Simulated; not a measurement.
# YRu2Ge2, a composed functional: a self-consistent calculation at fixed positions

Program: an electronic-structure code (development build), plane waves with its own PAW datasets. The cell is disordered. It was generated, and needn't be a real material.

## Input

Lengths are in Å, energies in eV and positions fractional. Keys for the starting density, mixing and convergence are left out.

```yaml
crystal:
  lattice:
    - [4.39694, -0.44106, -0.347877]
    - [1.172564, 4.906792, 0.002972]
    - [-0.437371, 0.88337, 4.197348]
  atoms:
    - { symbol: "Y", position: [0.063549, 0.769136, 0.060027] }
    - { symbol: Ru, position: [0.476471, 0.115998, 0.828702] }
    - { symbol: Ru, position: [0.589373, 0.680275, 0.577763] }
    - { symbol: Ge, position: [0.61369, 0.45355, 0.134025] }
    - { symbol: Ge, position: [0.091709, 0.20914, 0.334879] }
kpoints:
  mp_grid: { grid: [4, 4, 4], shift: [0.5, 0.5, 0.0] }
magnetization:
  spin_polarized: false
scf:
  occupations: { method: fermi_dirac }
  lower_state_search: "off"
hamiltonian:
  pseudopotentials: { kind: paw }
  xc: { exchange: { rpbe: 0.12, b88: 0.88 }, correlation: vwn5 }
basis:
  ecutwfc: 420
```

## Result

- Free energy: -24472.0967 eV per cell, -4894.4193 eV per atom (its zero depends on the PAW datasets)
- Energy extrapolated to zero smearing: -24472.0266 eV per cell
- Valence electrons: 71
- k-points at the start of the run: 32
- Spin: not polarised

Electrons near each atom are the smooth valence density's integral over a sphere (radii in Å: Y 1.40, Ru 1.40, Ge 1.40). The spheres may overlap, only waves up to 11 Å⁻¹ are summed, and the values aren't ionic charges.

| Atom | Electrons |
|---|---|
| Y 1 | 9.22 |
| Ru 2 | 15.26 |
| Ru 3 | 15.27 |
| Ge 4 | 13.68 |
| Ge 5 | 13.28 |

Long-wave Fourier components of the smooth valence density, as its integral over the cell times exp(-iG·r), in electrons:

| h k l | d, Å | Re | Im |
|---|---|---|---|
| 0 1 0 | 4.890 | -3.22 | -3.86 |
| 1 0 0 | 4.279 | -15.0 | 3.16 |
| 0 0 1 | 4.134 | 3.50 | -4.31 |
| 0 1 1 | 3.542 | -6.26 | 6.65 |
| 1 1 0 | 3.541 | -1.21 | -13.9 |
| 1 0 -1 | 3.380 | 0.50 | 16.7 |
| 1 -1 0 | 2.973 | 12.9 | -8.91 |
| 0 1 -1 | 2.875 | 6.69 | -11.7 |
| 1 -1 -1 | 2.824 | -12.7 | -9.93 |
| 1 1 -1 | 2.739 | 15.6 | 27.6 |
| 1 0 1 | 2.684 | -3.60 | -13.8 |
| 1 1 1 | 2.642 | -2.30 | 3.82 |
| 0 2 0 | 2.445 | -8.30 | -12.3 |
| 0 2 1 | 2.328 | 18.6 | 8.29 |

This state isn't known to be the ground state.
